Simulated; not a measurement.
# TiWN6Sr2, r2SCAN: a self-consistent calculation at fixed positions

Program: an electronic-structure code (development build), plane waves with its own PAW datasets. The cell is a known structure type with other elements put in, at an estimated volume. It was generated, and needn't be a real material.

## Input

Lengths are in Å, energies in eV and positions fractional. Keys for the starting density, mixing and convergence are left out.

```yaml
crystal:
  lattice:
    - [0.0, 4.05275667, 4.05275667]
    - [4.05275667, 0.0, 4.05275667]
    - [4.05275667, 4.05275667, 0.0]
  atoms:
    - { symbol: Ti, position: [0.5, 0.5, 0.5] }
    - { symbol: W, position: [0.0, 0.0, 0.0] }
    - { symbol: "N", position: [0.725, 0.275, 0.275] }
    - { symbol: "N", position: [0.275, 0.725, 0.275] }
    - { symbol: "N", position: [0.275, 0.725, 0.725] }
    - { symbol: "N", position: [0.725, 0.275, 0.725] }
    - { symbol: "N", position: [0.275, 0.275, 0.725] }
    - { symbol: "N", position: [0.725, 0.725, 0.275] }
    - { symbol: Sr, position: [0.25, 0.25, 0.25] }
    - { symbol: Sr, position: [0.75, 0.75, 0.75] }
kpoints:
  mp_grid: { grid: [4, 4, 4], shift: [0.0, 0.0, 0.0] }
magnetization:
  spin_polarized: false
scf:
  occupations: { method: fermi_dirac }
  lower_state_search: "off"
hamiltonian:
  pseudopotentials: { kind: paw }
  xc: r2scan
basis:
  ecutwfc: 500
```

## Result

- Free energy: -22321.7446 eV per cell, -2232.1745 eV per atom (its zero depends on the PAW datasets)
- Energy extrapolated to zero smearing: -22321.6501 eV per cell
- Valence electrons: 76
- k-points at the start of the run: 8
- Spin: not polarised

Electrons near each atom are the smooth valence density's integral over a sphere (radii in Å: Ti 1.40, W 1.40, N 1.02, Sr 1.40). The spheres may overlap, only waves up to 11 Å⁻¹ are summed, and the values aren't ionic charges.

| Atom | Electrons |
|---|---|
| Ti 1 | 13.74 |
| W 2 | 12.16 |
| N 3 | 4.79 |
| N 4 | 4.79 |
| N 5 | 4.79 |
| N 6 | 4.79 |
| N 7 | 4.79 |
| N 8 | 4.79 |
| Sr 9 | 8.04 |
| Sr 10 | 8.04 |

Long-wave Fourier components of the smooth valence density, as its integral over the cell times exp(-iG·r), in electrons:

| h k l | d, Å | Re | Im |
|---|---|---|---|
| 0 0 1 | 4.680 | -3.26 | 0.00 |
| 0 1 0 | 4.680 | -3.26 | 0.00 |
| 1 0 0 | 4.680 | -3.26 | 0.00 |
| 1 1 1 | 4.680 | -3.26 | 0.00 |
| 0 1 1 | 4.053 | 14.4 | 0.00 |
| 1 0 1 | 4.053 | 14.4 | 0.00 |
| 1 1 0 | 4.053 | 14.4 | 0.00 |
| 0 1 -1 | 2.866 | 16.6 | 0.00 |
| 1 0 -1 | 2.866 | 16.6 | 0.00 |
| 1 1 2 | 2.866 | 16.6 | 0.00 |
| 1 2 1 | 2.866 | 16.6 | 0.00 |
| 1 -1 0 | 2.866 | 16.6 | 0.00 |
| 2 1 1 | 2.866 | 16.6 | 0.00 |
| 0 1 2 | 2.444 | 0.20 | 0.00 |

This state isn't known to be the ground state.
